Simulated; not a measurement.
# Mn2V2O7, r2SCAN: a self-consistent calculation at fixed positions

Program: an electronic-structure code (development build), plane waves with its own PAW datasets. The cell matches entry 9009314 of the Crystallography Open Database, at 1.021 times its volume per atom.

## Input

Lengths are in Å, energies in eV and positions fractional. Keys for the starting density, mixing and convergence are left out.

```yaml
crystal:
  lattice:
    - [3.382496, 4.389341, 0.0]
    - [3.382496, -4.389341, 0.0]
    - [1.175713, 0.0, -4.8598]
  atoms:
    - { symbol: Mn, position: [0.311, 0.689, 0.5] }
    - { symbol: Mn, position: [0.689, 0.311, 0.5] }
    - { symbol: V, position: [0.239, 0.239, 0.097] }
    - { symbol: V, position: [0.761, 0.761, 0.903] }
    - { symbol: O, position: [0.0, 0.0, 0.0] }
    - { symbol: O, position: [0.41, 0.41, 0.781] }
    - { symbol: O, position: [0.59, 0.59, 0.219] }
    - { symbol: O, position: [0.392, 0.07, 0.286] }
    - { symbol: O, position: [0.93, 0.608, 0.714] }
    - { symbol: O, position: [0.608, 0.93, 0.714] }
    - { symbol: O, position: [0.07, 0.392, 0.286] }
kpoints:
  mp_grid: { grid: [4, 4, 4], shift: [0.5, 0.5, 0.0] }
magnetization:
  spin_polarized: false
scf:
  occupations: { method: fermi_dirac }
  lower_state_search: "off"
hamiltonian:
  pseudopotentials: { kind: paw }
  xc: r2scan
basis:
  ecutwfc: 500
```

## Result

- Free energy: -17622.4490 eV per cell, -1602.0408 eV per atom (its zero depends on the PAW datasets)
- Energy extrapolated to zero smearing: -17622.2215 eV per cell
- Valence electrons: 98
- k-points at the start of the run: 22
- Spin: not polarised

Electrons near each atom are the smooth valence density's integral over a sphere (radii in Å: Mn 1.40, V 1.40, O 0.95). The spheres may overlap, only waves up to 11 Å⁻¹ are summed, and the values aren't ionic charges.

| Atom | Electrons |
|---|---|
| Mn 1 | 14.07 |
| Mn 2 | 14.07 |
| V 3 | 14.55 |
| V 4 | 14.55 |
| O 5 | 5.76 |
| O 6 | 5.75 |
| O 7 | 5.75 |
| O 8 | 5.73 |
| O 9 | 5.73 |
| O 10 | 5.73 |
| O 11 | 5.73 |

Long-wave Fourier components of the smooth valence density, as its integral over the cell times exp(-iG·r), in electrons:

| h k l | d, Å | Re | Im |
|---|---|---|---|
| 0 1 0 | 5.263 | -10.5 | 0.00 |
| 1 0 0 | 5.263 | -10.5 | 0.00 |
| 0 0 1 | 4.860 | -5.46 | 0.00 |
| 1 -1 0 | 4.389 | 9.05 | 0.00 |
| 0 1 1 | 3.961 | -2.97 | 0.00 |
| 1 0 1 | 3.961 | -2.97 | 0.00 |
| 1 1 0 | 3.288 | -5.13 | 0.00 |
| 0 1 -1 | 3.276 | 26.5 | 0.00 |
| 1 0 -1 | 3.276 | 26.5 | 0.00 |
| 1 -1 1 | 3.257 | 37.8 | 0.00 |
| 1 -1 -1 | 3.257 | 37.8 | 0.00 |
| 1 1 1 | 3.080 | -38.6 | 0.00 |
| 1 -2 0 | 2.673 | 13.8 | 0.00 |
| 2 -1 0 | 2.673 | 13.8 | 0.00 |

This state isn't known to be the ground state.
